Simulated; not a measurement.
# K2SbCl6, PBE: a self-consistent calculation at fixed positions

Program: an electronic-structure code (development build), plane waves with its own PAW datasets. The cell is a known structure type with other elements put in, then strained and with its atoms displaced. It was generated, and needn't be a real material.

## Input

Lengths are in Å, energies in eV and positions fractional. Keys for the starting density, mixing and convergence are left out.

```yaml
crystal:
  lattice:
    - [-0.105565, 5.097746, 5.096363]
    - [5.040097, -0.006307, 4.997105]
    - [5.034777, 4.993167, -0.000987]
  atoms:
    - { symbol: K, position: [0.247058, 0.217332, 0.268336] }
    - { symbol: K, position: [0.732684, 0.768161, 0.730312] }
    - { symbol: Sb, position: [0.980953, 0.988968, 0.986076] }
    - { symbol: Cl, position: [0.764021, 0.285424, 0.224411] }
    - { symbol: Cl, position: [0.225783, 0.812552, 0.299498] }
    - { symbol: Cl, position: [0.248582, 0.705252, 0.779292] }
    - { symbol: Cl, position: [0.752256, 0.252625, 0.744076] }
    - { symbol: Cl, position: [0.275533, 0.243462, 0.784472] }
    - { symbol: Cl, position: [0.732487, 0.723495, 0.275159] }
kpoints:
  mp_grid: { grid: [3, 3, 3], shift: [0.5, 0.0, 0.0] }
magnetization:
  spin_polarized: false
scf:
  occupations: { method: fermi_dirac }
  lower_state_search: "off"
hamiltonian:
  pseudopotentials: { kind: paw }
  xc: pbe
basis:
  ecutwfc: 420
```

## Result

- Free energy: -16047.7244 eV per cell, -1783.0805 eV per atom (its zero depends on the PAW datasets)
- Energy extrapolated to zero smearing: -16047.6756 eV per cell
- Valence electrons: 75
- k-points at the start of the run: 14
- Spin: not polarised

Electrons near each atom are the smooth valence density's integral over a sphere (radii in Å: K 1.40, Sb 1.40, Cl 1.28). The spheres may overlap, only waves up to 11 Å⁻¹ are summed, and the values aren't ionic charges.

| Atom | Electrons |
|---|---|
| K 1 | 7.81 |
| K 2 | 7.78 |
| Sb 3 | 12.83 |
| Cl 4 | 6.14 |
| Cl 5 | 6.15 |
| Cl 6 | 6.16 |
| Cl 7 | 6.21 |
| Cl 8 | 6.13 |
| Cl 9 | 6.14 |

Long-wave Fourier components of the smooth valence density, as its integral over the cell times exp(-iG·r), in electrons:

| h k l | d, Å | Re | Im |
|---|---|---|---|
| 1 0 0 | 5.964 | 11.8 | 1.39 |
| 0 1 0 | 5.810 | 13.3 | 0.32 |
| 0 0 1 | 5.802 | 11.0 | 1.07 |
| 1 1 1 | 5.801 | 4.70 | 4.24 |
| 0 1 1 | 5.089 | 7.51 | -3.51 |
| 1 0 1 | 5.047 | 8.52 | -0.62 |
| 1 1 0 | 5.046 | 8.49 | -1.77 |
| 1 -1 0 | 3.623 | 13.2 | -2.14 |
| 1 0 -1 | 3.618 | 12.6 | 1.59 |
| 2 1 1 | 3.603 | 12.5 | 8.31 |
| 1 2 1 | 3.549 | 10.8 | 1.67 |
| 1 1 2 | 3.545 | 12.7 | 5.92 |
| 0 1 -1 | 3.535 | 11.8 | -1.31 |
| 1 -1 -1 | 3.104 | 12.6 | 0.94 |

This state isn't known to be the ground state.
